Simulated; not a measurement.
# F6CoSn, r2SCAN with spin-orbit coupling: a self-consistent calculation at fixed positions

Program: an electronic-structure code (development build), plane waves with its own PAW datasets. The cell is strained, with displaced atoms. It was generated, and needn't be a real material.

## Input

Lengths are in Å, energies in eV and positions fractional. Keys for the starting density, mixing and convergence are left out.

```yaml
crystal:
  lattice:
    - [5.348255, -0.057833, -0.146723]
    - [-2.724213, 4.399219, -0.042285]
    - [-0.097378, -3.032548, 4.513616]
  atoms:
    - { symbol: F, position: [0.431857, 0.256149, 0.263388] }
    - { symbol: F, position: [0.054957, 0.457872, 0.237669] }
    - { symbol: F, position: [0.819472, 0.793435, 0.24143] }
    - { symbol: F, position: [0.577612, 0.785179, 0.753863] }
    - { symbol: F, position: [0.919376, 0.540261, 0.764921] }
    - { symbol: F, position: [0.148396, 0.166472, 0.750671] }
    - { symbol: Co, position: [0.531169, 0.024756, 0.502163] }
    - { symbol: Sn, position: [0.981256, 0.978786, 0.997775] }
kpoints:
  mp_grid: { grid: [4, 5, 4], shift: [0.0, 0.0, 0.5] }
magnetization:
  noncollinear: true
  spin_orbit: true
scf:
  occupations: { method: fermi_dirac, width: 0.1395 }
hamiltonian:
  pseudopotentials: { kind: paw_fr }
  xc: r2scan
basis:
  ecutwfc: 500
```

## Result

- Free energy: -16014.7844 eV per cell, -2001.8481 eV per atom (its zero depends on the PAW datasets)
- Energy extrapolated to zero smearing: -16014.6484 eV per cell
- Valence electrons: 73
- k-points at the start of the run: 40
- Spin: spinor wavefunctions, with every site's spin moment under 0.01 μB

Electrons near each atom are the smooth valence density's integral over a sphere (radii in Å: F 0.96, Co 1.39, Sn 1.40). The spheres may overlap, only waves up to 11 Å⁻¹ are summed, and the values aren't ionic charges.

| Atom | Electrons |
|---|---|
| F 1 | 6.71 |
| F 2 | 6.74 |
| F 3 | 6.73 |
| F 4 | 6.76 |
| F 5 | 6.84 |
| F 6 | 6.73 |
| Co 7 | 15.75 |
| Sn 8 | 13.23 |

Long-wave Fourier components of the smooth valence density, as the integral over the cell of the density times exp(-iG·r), in electrons:

| h k l | d, Å | Re | Im |
|---|---|---|---|
| 0 0 1 | 4.426 | -2.95 | 0.34 |
| 1 -1 0 | 4.381 | 3.30 | -0.14 |
| 0 1 -1 | 4.215 | -0.87 | 1.05 |
| 1 0 0 | 4.171 | 2.58 | 5.73 |
| 1 0 -1 | 3.869 | 24.2 | -1.59 |
| 1 -1 1 | 3.748 | 16.8 | -0.76 |
| 0 1 0 | 3.560 | 16.2 | -0.54 |
| 1 -1 -1 | 2.721 | 23.2 | 0.25 |
| 0 1 -2 | 2.714 | 23.1 | -0.83 |
| 2 -1 0 | 2.670 | 13.1 | -2.76 |
| 1 -2 1 | 2.582 | 3.70 | 1.39 |
| 1 0 1 | 2.580 | 19.4 | -0.24 |
| 1 1 -1 | 2.529 | -1.18 | -3.16 |
| 1 0 -2 | 2.369 | -9.15 | 2.03 |

A later search on this cell and these settings reached a lower state, so the state above isn't the ground state.
